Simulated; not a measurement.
# Li4Ir4Si4, a composed functional: a self-consistent calculation at fixed positions

Program: an electronic-structure code (development build), plane waves with its own PAW datasets. The cell is a known structure type with other elements put in, then strained and with its atoms displaced. It was generated, and needn't be a real material.

## Input

Lengths are in Å, energies in eV and positions fractional. Keys for the starting density, mixing and convergence are left out.

```yaml
crystal:
  lattice:
    - [0.255697, 5.206407, 3.552521]
    - [-0.122027, -5.101554, 3.395583]
    - [5.605127, 0.163504, -3.359681]
  atoms:
    - { symbol: Li, position: [0.509793, 0.504501, 0.001082] }
    - { symbol: Li, position: [0.988671, 0.468311, 0.488624] }
    - { symbol: Li, position: [0.983282, 0.506675, 0.011668] }
    - { symbol: Li, position: [0.002073, 0.017921, 0.531525] }
    - { symbol: Ir, position: [0.485663, 0.29069, 0.535986] }
    - { symbol: Ir, position: [0.245511, 0.003057, 0.974934] }
    - { symbol: Ir, position: [0.468051, 0.740839, 0.480431] }
    - { symbol: Ir, position: [0.765249, 0.0431, 0.036475] }
    - { symbol: Si, position: [0.188993, 0.261278, 0.218277] }
    - { symbol: Si, position: [0.547747, 0.937515, 0.275414] }
    - { symbol: Si, position: [0.785128, 0.702233, 0.719388] }
    - { symbol: Si, position: [0.410957, 0.006523, 0.735767] }
kpoints:
  mp_grid: { grid: [4, 4, 3], shift: [0.0, 0.5, 0.0] }
magnetization:
  spin_polarized: false
scf:
  occupations: { method: fermi_dirac }
  lower_state_search: "off"
hamiltonian:
  pseudopotentials: { kind: paw }
  xc: { exchange: r2scan, correlation: pbe }
basis:
  ecutwfc: 500
```

## Result

- Free energy: -51167.0804 eV per cell, -4263.9234 eV per atom (its zero depends on the PAW datasets)
- Energy extrapolated to zero smearing: -51167.0072 eV per cell
- Valence electrons: 96
- k-points at the start of the run: 24
- Spin: not polarised

Electrons near each atom are the smooth valence density's integral over a sphere (radii in Å: Li 1.40, Ir 1.40, Si 1.40). The spheres may overlap, only waves up to 11 Å⁻¹ are summed, and the values aren't ionic charges.

| Atom | Electrons |
|---|---|
| Li 1 | 2.69 |
| Li 2 | 2.69 |
| Li 3 | 2.55 |
| Li 4 | 2.64 |
| Ir 5 | 16.24 |
| Ir 6 | 16.51 |
| Ir 7 | 16.52 |
| Ir 8 | 16.17 |
| Si 9 | 4.54 |
| Si 10 | 4.07 |
| Si 11 | 3.97 |
| Si 12 | 4.64 |

Long-wave Fourier components of the smooth valence density, as its integral over the cell times exp(-iG·r), in electrons:

| h k l | d, Å | Re | Im |
|---|---|---|---|
| 0 0 1 | 5.657 | -0.69 | 0.59 |
| 1 0 0 | 5.345 | -24.9 | -4.17 |
| 1 -1 0 | 5.141 | 1.49 | 0.64 |
| 0 1 -1 | 5.096 | 26.0 | -3.77 |
| 0 1 0 | 5.056 | 22.4 | -3.47 |
| 1 0 -1 | 5.034 | 22.1 | 4.79 |
| 1 -1 1 | 3.953 | 9.81 | 0.57 |
| 1 -1 -1 | 3.672 | -15.5 | -3.99 |
| 1 1 -1 | 3.471 | -0.86 | -0.34 |
| 1 0 1 | 3.279 | 21.7 | 1.19 |
| 0 1 -2 | 3.156 | 18.7 | -1.84 |
| 0 1 1 | 3.128 | 20.4 | -4.02 |
| 1 0 -2 | 3.066 | -20.4 | -3.27 |
| 2 -1 0 | 3.063 | -22.4 | -1.77 |

This state isn't known to be the ground state.
